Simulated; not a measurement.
# Sm2Ni2Re8, a composed functional: a self-consistent calculation at fixed positions

Program: an electronic-structure code (development build), plane waves with its own PAW datasets. The cell is a known structure type with other elements put in, at an estimated volume. It was generated, and needn't be a real material.

## Input

Lengths are in Å, energies in eV and positions fractional. Keys for the starting density, mixing and convergence are left out.

```yaml
crystal:
  lattice:
    - [4.140859, 0.0, 0.0]
    - [2.070429, -7.878634, 0.0]
    - [0.0, 0.0, -6.68435]
  atoms:
    - { symbol: Sm, position: [0.38404, 0.23192, 0.75] }
    - { symbol: Sm, position: [0.61596, 0.76808, 0.25] }
    - { symbol: Ni, position: [0.72547, 0.54906, 0.75] }
    - { symbol: Ni, position: [0.27453, 0.45094, 0.25] }
    - { symbol: Re, position: [0.19004, 0.61992, 0.9473] }
    - { symbol: Re, position: [0.80996, 0.38008, 0.4473] }
    - { symbol: Re, position: [0.80996, 0.38008, 0.0527] }
    - { symbol: Re, position: [0.19004, 0.61992, 0.5527] }
    - { symbol: Re, position: [0.578, 0.844, 0.75] }
    - { symbol: Re, position: [0.422, 0.156, 0.25] }
    - { symbol: Re, position: [0.0, 0.0, 0.0] }
    - { symbol: Re, position: [0.0, 0.0, 0.5] }
kpoints:
  mp_grid: { grid: [5, 3, 3], shift: [0.0, 0.0, 0.5] }
magnetization:
  spin_polarized: false
scf:
  occupations: { method: methfessel_paxton, width: 0.1652 }
  lower_state_search: "off"
hamiltonian:
  pseudopotentials: { kind: paw }
  xc: { exchange: rpbe, correlation: pbe }
basis:
  ecutwfc: 420
```

## Result

- Free energy: -115231.6921 eV per cell, -9602.6410 eV per atom (its zero depends on the PAW datasets)
- Energy extrapolated to zero smearing: -115231.6955 eV per cell
- Valence electrons: 188
- k-points at the start of the run: 16
- Spin: not polarised

Electrons near each atom are the smooth valence density's integral over a sphere (radii in Å: Sm 1.40, Ni 1.38, Re 1.40). The spheres may overlap, only waves up to 11 Å⁻¹ are summed, and the values aren't ionic charges.

| Atom | Electrons |
|---|---|
| Sm 1 | 13.77 |
| Sm 2 | 13.77 |
| Ni 3 | 18.49 |
| Ni 4 | 18.49 |
| Re 5 | 13.64 |
| Re 6 | 13.64 |
| Re 7 | 13.64 |
| Re 8 | 13.64 |
| Re 9 | 13.43 |
| Re 10 | 13.43 |
| Re 11 | 13.26 |
| Re 12 | 13.26 |

Long-wave Fourier components of the smooth valence density, as its integral over the cell times exp(-iG·r), in electrons:

| h k l | d, Å | Re | Im |
|---|---|---|---|
| 0 1 0 | 7.879 | -26.8 | 0.00 |
| 0 1 1 | 5.097 | -15.4 | 0.00 |
| 0 1 -1 | 5.097 | 15.4 | 0.00 |
| 1 0 0 | 4.005 | -3.09 | 0.00 |
| 1 1 0 | 4.005 | -3.08 | 0.00 |
| 0 2 0 | 3.939 | 19.1 | 0.00 |
| 1 1 1 | 3.436 | 12.9 | 0.00 |
| 1 1 -1 | 3.436 | -12.9 | 0.00 |
| 1 0 1 | 3.436 | -12.9 | 0.00 |
| 1 0 -1 | 3.436 | 12.9 | 0.00 |
| 0 2 1 | 3.394 | 16.0 | 0.00 |
| 0 2 -1 | 3.394 | -16.0 | 0.00 |
| 0 0 2 | 3.342 | -18.8 | 0.00 |
| 1 2 0 | 3.252 | 7.10 | 0.00 |

This state isn't known to be the ground state.
